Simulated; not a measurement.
# V2O2, PBE +U: a self-consistent calculation at fixed positions

Program: an electronic-structure code (development build), plane waves with its own PAW datasets. The cell is a known structure type with other elements put in, at an estimated volume. It was generated, and needn't be a real material.

## Input

Lengths are in Å, energies in eV and positions fractional. Keys for the starting density, mixing and convergence are left out.

```yaml
crystal:
  lattice:
    - [4.30490343, 2.15245172, 2.15245172]
    - [2.15245172, 4.30490343, 2.15245172]
    - [2.15245172, 2.15245172, 4.30490343]
  atoms:
    - { symbol: V, position: [0.0, 0.0, 0.0], spin: 2.1 }
    - { symbol: V, position: [0.5, 0.5, 0.5], spin: 2.1 }
    - { symbol: O, position: [0.25, 0.25, 0.25] }
    - { symbol: O, position: [0.75, 0.75, 0.75] }
  symmetry: { detect: false, time_reversal: true }
kpoints:
  mp_grid: { grid: [7, 7, 7], shift: [0.0, 0.0, 0.0] }
magnetization:
  spin_polarized: true
scf:
  occupations: { method: fermi_dirac }
hamiltonian:
  pseudopotentials: { kind: paw }
  xc: pbe
  hubbard:
    projectors: all-electron-ortho-atomic
    sites: [{ species: V, l: d, u_eff: 4.4 }]
basis:
  ecutwfc: 420
```

## Result

- Free energy: -6957.5765 eV per cell, -1739.3941 eV per atom (its zero depends on the PAW datasets)
- Energy extrapolated to zero smearing: -6957.5765 eV per cell
- Valence electrons: 38
- k-points at the start of the run: 172
- Spin: collinear
- Total spin moment of the cell: about 0.0 μB

Electrons near each atom are the smooth valence density's integral over a sphere (radii in Å: V 1.40, O 0.95). The spheres may overlap, only waves up to 11 Å⁻¹ are summed, and the values aren't ionic charges. The spin moments are the program's own, from other spheres that don't overlap.

| Atom | Electrons | Spin moment, μB |
|---|---|---|
| V 1 | 12.39 | -2.25 |
| V 2 | 12.39 | 2.25 |
| O 3 | 5.80 | 0.00 |
| O 4 | 5.80 | 0.00 |

Long-wave Fourier components of the smooth valence density, as its integral over the cell times exp(-iG·r), in electrons:

| h k l | d, Å | Re | Im |
|---|---|---|---|
| 2 2 2 | 2.485 | 6.74 | 0.00 |
| 0 1 1 | 2.485 | 6.72 | 0.00 |
| 1 1 0 | 2.485 | 6.72 | 0.00 |
| 1 0 1 | 2.485 | 6.72 | 0.00 |
| 1 2 1 | 2.152 | 19.3 | 0.00 |
| 1 1 2 | 2.152 | 19.3 | 0.00 |
| 2 1 1 | 2.152 | 19.3 | 0.00 |
| 2 3 3 | 1.522 | 11.6 | 0.00 |
| 3 2 3 | 1.522 | 11.6 | 0.00 |
| 3 3 2 | 1.522 | 11.6 | 0.00 |
| 0 1 -1 | 1.522 | 11.6 | 0.00 |
| 1 0 -1 | 1.522 | 11.6 | 0.00 |
| 1 -1 0 | 1.522 | 11.6 | 0.00 |
| 3 3 4 | 1.298 | 3.07 | 0.00 |

This state isn't known to be the ground state.
